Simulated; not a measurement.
# RhRuO2, PBE: a self-consistent calculation at fixed positions

Program: an electronic-structure code (development build), plane waves with its own PAW datasets. The cell is a known structure type with other elements put in, then strained and with its atoms displaced. It was generated, and needn't be a real material.

## Input

Lengths are in Å, energies in eV and positions fractional. Keys for the starting density, mixing and convergence are left out.

```yaml
crystal:
  lattice:
    - [1.498173, 2.593292, -0.024596]
    - [-1.430361, 2.55414, 0.058859]
    - [-0.197434, -1.674371, 6.084005]
  atoms:
    - { symbol: Rh, position: [0.984446, 0.012787, 0.000979], spin: 1, spin_axis: [-0.03127, -0.26521, 0.96368] }
    - { symbol: Ru, position: [0.513834, 0.467348, 0.491011], spin: -2, spin_axis: [-0.03127, -0.26521, 0.96368] }
    - { symbol: O, position: [0.118442, 0.103018, 0.341454] }
    - { symbol: O, position: [0.892254, 0.872373, 0.668832] }
kpoints:
  mp_grid: { grid: [7, 7, 3], shift: [0.0, 0.5, 0.5] }
magnetization:
  noncollinear: true
  spin_orbit: false
scf:
  occupations: { method: fermi_dirac, width: 0.0402 }
hamiltonian:
  pseudopotentials: { kind: paw }
  xc: pbe
basis:
  ecutwfc: 420
```

## Result

- Free energy: -13412.7268 eV per cell, -3353.1817 eV per atom (its zero depends on the PAW datasets)
- Energy extrapolated to zero smearing: -13412.7169 eV per cell
- Valence electrons: 45
- k-points at the start of the run: 74
- Spin: spinor wavefunctions
- Total spin moment of the cell: about (0.0, 0.3, -1.2) μB

Electrons near each atom are the smooth valence density's integral over a sphere (radii in Å: Rh 1.40, Ru 1.40, O 0.95). The spheres may overlap, only waves up to 11 Å⁻¹ are summed, and the values aren't ionic charges. The spin moments are the program's own, under a smooth weight round each atom that overlaps its neighbours', so an atom can show some of a neighbour's spin and they needn't add up to the total.

| Atom | Electrons | Spin moment (x, y, z), μB |
|---|---|---|
| Rh 1 | 16.12 | 0.00, 0.03, -0.10 |
| Ru 2 | 16.12 | 0.03, 0.22, -0.81 |
| O 3 | 5.87 | 0.01, 0.07, -0.24 |
| O 4 | 5.79 | 0.01, 0.06, -0.23 |

Long-wave Fourier components of the smooth valence density, as its integral over the cell times exp(-iG·r), in electrons:

| h k l | d, Å | Re | Im |
|---|---|---|---|
| 0 0 1 | 6.088 | -4.53 | -0.68 |
| 0 0 2 | 3.044 | 16.3 | 1.21 |
| 1 1 -1 | 2.542 | 6.97 | 0.17 |
| 1 0 0 | 2.532 | 6.78 | 1.38 |
| 0 1 0 | 2.509 | 6.81 | -1.91 |
| 1 0 -1 | 2.505 | 18.1 | -0.22 |
| 1 1 0 | 2.486 | 17.7 | 1.14 |
| 0 1 -1 | 2.389 | 17.2 | 0.64 |
| 0 1 1 | 2.256 | 8.03 | 0.84 |
| 1 1 -2 | 2.228 | 8.27 | -0.43 |
| 1 0 1 | 2.201 | 7.99 | 0.91 |
| 1 0 -2 | 2.147 | -5.07 | 1.93 |
| 1 1 1 | 2.118 | -4.89 | -1.10 |
| 0 0 3 | 2.029 | 7.10 | -1.75 |

This state isn't known to be the ground state.
